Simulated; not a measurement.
# Ni4Sn2Mn2, a composed functional: a self-consistent calculation at fixed positions

Program: an electronic-structure code (development build), plane waves with its own PAW datasets. The cell is a crystal's, with a point defect. It was generated, and needn't be a real material.

## Input

Lengths are in Å, energies in eV and positions fractional. Keys for the starting density, mixing and convergence are left out.

```yaml
crystal:
  lattice:
    - [-3.016529, 0.027808, 2.958224]
    - [2.967015, 0.066516, 2.90871]
    - [0.038708, 6.23743, 0.094324]
  atoms:
    - { symbol: Ni, position: [0.033428, 0.958054, 0.477524] }
    - { symbol: Sn, position: [0.496444, 0.500211, 0.999326] }
    - { symbol: Mn, position: [0.01999, 6.6e-05, 0.012965] }
    - { symbol: Mn, position: [0.469578, 0.451983, 0.505257] }
    - { symbol: Ni, position: [0.960111, 0.484572, 0.251645] }
    - { symbol: Ni, position: [0.505448, 0.003548, 0.752941] }
    - { symbol: Sn, position: [0.049588, 0.51252, 0.77782] }
    - { symbol: Ni, position: [0.479538, 0.951269, 0.25343] }
kpoints:
  mp_grid: { grid: [4, 4, 3], shift: [0.5, 0.5, 0.5] }
magnetization:
  spin_polarized: false
scf:
  occupations: { method: fermi_dirac }
  lower_state_search: "off"
hamiltonian:
  pseudopotentials: { kind: paw }
  xc: { exchange: r2scan, correlation: pbe }
basis:
  ecutwfc: 500
```

## Result

- Free energy: -43255.5668 eV per cell, -5406.9458 eV per atom (its zero depends on the PAW datasets)
- Energy extrapolated to zero smearing: -43255.3394 eV per cell
- Valence electrons: 130
- k-points at the start of the run: 24
- Spin: not polarised

Electrons near each atom are the smooth valence density's integral over a sphere (radii in Å: Ni 1.38, Sn 1.40, Mn 1.40). The spheres may overlap, only waves up to 11 Å⁻¹ are summed, and the values aren't ionic charges.

| Atom | Electrons |
|---|---|
| Ni 1 | 17.62 |
| Sn 2 | 12.77 |
| Mn 3 | 14.72 |
| Mn 4 | 14.52 |
| Ni 5 | 17.75 |
| Ni 6 | 17.81 |
| Sn 7 | 12.82 |
| Ni 8 | 17.75 |

Long-wave Fourier components of the smooth valence density, as its integral over the cell times exp(-iG·r), in electrons:

| h k l | d, Å | Re | Im |
|---|---|---|---|
| 0 0 1 | 6.235 | -2.73 | -7.89 |
| 1 0 0 | 4.224 | -1.00 | -8.17 |
| 0 1 0 | 4.153 | 9.88 | 4.03 |
| 1 0 1 | 3.519 | 4.11 | -5.88 |
| 0 1 1 | 3.507 | 0.83 | 2.50 |
| 1 0 -1 | 3.475 | -3.06 | 12.0 |
| 0 1 -1 | 3.407 | -5.60 | -3.27 |
| 0 0 2 | 3.117 | -6.65 | 5.79 |
| 1 -1 0 | 2.991 | -7.55 | -6.11 |
| 1 1 0 | 2.932 | -5.15 | -2.03 |
| 1 -1 -1 | 2.711 | -2.63 | 2.70 |
| 1 1 1 | 2.686 | -18.9 | -3.73 |
| 1 -1 1 | 2.683 | -7.53 | 9.53 |
| 1 1 -1 | 2.622 | 7.95 | -7.59 |

This state isn't known to be the ground state.
